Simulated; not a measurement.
# BrS, PBE: a self-consistent calculation at fixed positions

Program: an electronic-structure code (development build), plane waves with its own PAW datasets. The cell is a known structure type with other elements put in, then strained and with its atoms displaced. It was generated, and needn't be a real material.

## Input

Lengths are in Å, energies in eV and positions fractional. Keys for the starting density, mixing and convergence are left out.

```yaml
crystal:
  lattice:
    - [-0.000842, 2.906354, 2.905007]
    - [2.924947, -0.003128, 2.907294]
    - [2.931659, 2.915352, -0.00984]
  atoms:
    - { symbol: Br, position: [0.98383, 0.001374, 0.014155] }
    - { symbol: S, position: [0.495557, 0.510005, 0.499057] }
kpoints:
  mp_grid: { grid: [5, 5, 5], shift: [0.5, 0.0, 0.5] }
magnetization:
  spin_polarized: false
scf:
  occupations: { method: fermi_dirac }
  lower_state_search: "off"
hamiltonian:
  pseudopotentials: { kind: paw }
  xc: pbe
basis:
  ecutwfc: 420
```

## Result

- Free energy: -3683.6772 eV per cell, -1841.8386 eV per atom (its zero depends on the PAW datasets)
- Energy extrapolated to zero smearing: -3683.6520 eV per cell
- Valence electrons: 13
- k-points at the start of the run: 63
- Spin: not polarised

Electrons near each atom are the smooth valence density's integral over a sphere (radii in Å: Br 1.40, S 1.32). The spheres may overlap, only waves up to 11 Å⁻¹ are summed, and the values aren't ionic charges.

| Atom | Electrons |
|---|---|
| Br 1 | 5.79 |
| S 2 | 4.86 |

Long-wave Fourier components of the smooth valence density, as its integral over the cell times exp(-iG·r), in electrons:

| h k l | d, Å | Re | Im |
|---|---|---|---|
| 0 0 1 | 3.378 | 0.32 | -0.31 |
| 0 1 0 | 3.368 | 0.33 | 0.15 |
| 1 0 0 | 3.365 | 0.31 | 0.25 |
| 1 1 1 | 3.363 | 0.33 | 0.10 |
| 0 1 1 | 2.929 | 5.00 | -0.39 |
| 1 0 1 | 2.912 | 4.97 | 0.11 |
| 1 1 0 | 2.911 | 4.96 | 0.16 |
| 1 0 -1 | 2.067 | 1.77 | 0.19 |
| 1 1 2 | 2.067 | 1.79 | -0.10 |
| 0 1 -1 | 2.063 | 1.77 | 0.01 |
| 1 -1 0 | 2.063 | 1.76 | 0.18 |
| 1 2 1 | 2.062 | 1.77 | -0.09 |
| 2 1 1 | 2.055 | 1.74 | 0.09 |
| 0 1 2 | 1.767 | -0.08 | -0.04 |

This state isn't known to be the ground state.
